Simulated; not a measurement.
# Sb2As2I2, r2SCAN: a self-consistent calculation at fixed positions

Program: an electronic-structure code (development build), plane waves with its own PAW datasets. The cell is a known structure type with other elements put in, then strained and with its atoms displaced. It was generated, and needn't be a real material.

## Input

Lengths are in Å, energies in eV and positions fractional. Keys for the starting density, mixing and convergence are left out.

```yaml
crystal:
  lattice:
    - [7.212517, -0.031258, -0.087726]
    - [0.319609, 5.701881, 3.720164]
    - [-1.163889, -0.968026, 3.741143]
  atoms:
    - { symbol: Sb, position: [0.736242, 0.528658, 0.595215] }
    - { symbol: Sb, position: [0.274888, 0.55709, 0.313572] }
    - { symbol: As, position: [0.137794, 0.265371, 0.002858] }
    - { symbol: As, position: [0.898896, 0.752616, 0.047047] }
    - { symbol: I, position: [0.621722, 0.194022, 0.208299] }
    - { symbol: I, position: [0.344604, 0.759035, 0.827624] }
kpoints:
  mp_grid: { grid: [3, 3, 5], shift: [0.5, 0.0, 0.0] }
magnetization:
  spin_polarized: false
scf:
  occupations: { method: fermi_dirac }
  lower_state_search: "off"
hamiltonian:
  pseudopotentials: { kind: paw }
  xc: r2scan
basis:
  ecutwfc: 500
```

## Result

- Free energy: -37778.5896 eV per cell, -6296.4316 eV per atom (its zero depends on the PAW datasets)
- Energy extrapolated to zero smearing: -37778.5168 eV per cell
- Valence electrons: 94
- k-points at the start of the run: 23
- Spin: not polarised

Electrons near each atom are the smooth valence density's integral over a sphere (radii in Å: Sb 1.40, As 1.40, I 1.40). The spheres may overlap, only waves up to 11 Å⁻¹ are summed, and the values aren't ionic charges.

| Atom | Electrons |
|---|---|
| Sb 1 | 12.94 |
| Sb 2 | 13.49 |
| As 3 | 13.70 |
| As 4 | 13.87 |
| I 5 | 15.07 |
| I 6 | 15.48 |

Long-wave Fourier components of the smooth valence density, as its integral over the cell times exp(-iG·r), in electrons:

| h k l | d, Å | Re | Im |
|---|---|---|---|
| 1 0 0 | 6.821 | -2.63 | -4.13 |
| 0 1 0 | 6.459 | -20.0 | 7.71 |
| 1 1 0 | 5.043 | 3.42 | 6.00 |
| 1 -1 0 | 4.401 | -6.24 | 0.14 |
| 1 0 -1 | 3.767 | 8.83 | -9.81 |
| 0 1 1 | 3.726 | -3.20 | -0.87 |
| 1 -1 -1 | 3.684 | 3.40 | 2.67 |
| 0 0 1 | 3.652 | 18.1 | -8.11 |
| 2 0 0 | 3.410 | -21.0 | 0.17 |
| 0 2 0 | 3.229 | -23.7 | -12.9 |
| 2 1 0 | 3.200 | -23.4 | -7.47 |
| 1 2 0 | 3.085 | -0.78 | 13.2 |
| 2 0 -1 | 3.029 | 22.3 | 3.03 |
| 1 1 1 | 2.970 | 18.5 | 6.38 |

This state isn't known to be the ground state.
